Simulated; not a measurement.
# Sr2MoFeO6, PBE +U: a self-consistent calculation at fixed positions

Program: an electronic-structure code (development build), plane waves with its own PAW datasets. The cell is strained, with displaced atoms. It was generated, and needn't be a real material. It carries a charge of -1 e.

## Input

Lengths are in Å, energies in eV and positions fractional. Keys for the starting density, mixing and convergence are left out.

```yaml
crystal:
  lattice:
    - [0.054702, 5.612312, 0.035005]
    - [5.550872, 0.054702, 0.018847]
    - [2.789416, 2.808672, -3.956045]
  atoms:
    - { symbol: Sr, position: [0.749761, 0.251993, 0.508873] }
    - { symbol: Sr, position: [0.242179, 0.747752, 0.522175] }
    - { symbol: Mo, position: [0.512408, 0.523496, 0.968343] }
    - { symbol: Fe, position: [7.1e-05, 0.020539, 0.000141] }
    - { symbol: O, position: [0.23536, 0.230879, 0.54224] }
    - { symbol: O, position: [0.78681, 0.753838, 0.502105] }
    - { symbol: O, position: [0.242617, 0.245292, 0.995669] }
    - { symbol: O, position: [0.232688, 0.769715, 0.001355] }
    - { symbol: O, position: [0.757378, 0.779092, 0.986127] }
    - { symbol: O, position: [0.786698, 0.271748, 0.981581] }
kpoints:
  mp_grid: { grid: [4, 4, 5], shift: [0.0, 0.0, 0.5] }
magnetization:
  spin_polarized: true
scf:
  occupations: { method: fermi_dirac }
hamiltonian:
  pseudopotentials: { kind: paw }
  xc: pbe
  hubbard:
    projectors: all-electron-ortho-atomic
    sites:
      - { species: Fe, l: d, u_eff: 6.65 }
      - { species: Mo, l: d, u_eff: 3.06 }
total_charge: -1
basis:
  ecutwfc: 420
```

## Result

- Free energy: -19917.3020 eV per cell, -1991.7302 eV per atom (its zero depends on the PAW datasets)
- Energy extrapolated to zero smearing: -19917.2904 eV per cell
- Valence electrons: 87
- k-points at the start of the run: 42
- Spin: collinear
- Total spin moment of the cell: about 3.0 μB

Electrons near each atom are the smooth valence density's integral over a sphere (radii in Å: Sr 1.40, Mo 1.40, Fe 1.40, O 0.95). The spheres may overlap, only waves up to 11 Å⁻¹ are summed, and the values aren't ionic charges. The spin moments are the program's own, from other spheres that don't overlap.

| Atom | Electrons | Spin moment, μB |
|---|---|---|
| Sr 1 | 8.08 | 0.00 |
| Sr 2 | 8.10 | 0.00 |
| Mo 3 | 13.13 | -0.85 |
| Fe 4 | 17.01 | 3.76 |
| O 5 | 5.75 | 0.10 |
| O 6 | 5.82 | 0.01 |
| O 7 | 5.78 | 0.05 |
| O 8 | 5.77 | 0.05 |
| O 9 | 5.75 | 0.05 |
| O 10 | 5.81 | 0.08 |

Long-wave Fourier components of the smooth valence density, as the integral over the cell of the density times exp(-iG·r), in electrons:

| h k l | d, Å | Re | Im |
|---|---|---|---|
| 1 0 0 | 4.614 | 7.35 | 0.51 |
| 0 1 0 | 4.568 | 4.61 | -0.28 |
| 1 0 1 | 4.561 | 4.22 | -1.11 |
| 0 1 1 | 4.540 | 4.48 | -2.23 |
| 1 1 1 | 3.985 | 20.0 | -3.91 |
| 0 0 1 | 3.983 | 20.5 | 5.70 |
| 1 -1 0 | 3.908 | 20.2 | 0.85 |
| 1 1 0 | 2.836 | 17.7 | -3.59 |
| 2 0 1 | 2.806 | 17.6 | -2.38 |
| 1 1 2 | 2.798 | 17.6 | -0.08 |
| 1 -1 -1 | 2.795 | 17.8 | 1.36 |
| 1 -1 1 | 2.784 | 17.3 | 4.93 |
| 0 2 1 | 2.775 | 17.3 | -1.99 |
| 2 1 1 | 2.416 | 6.39 | -1.47 |

This state isn't known to be the ground state.
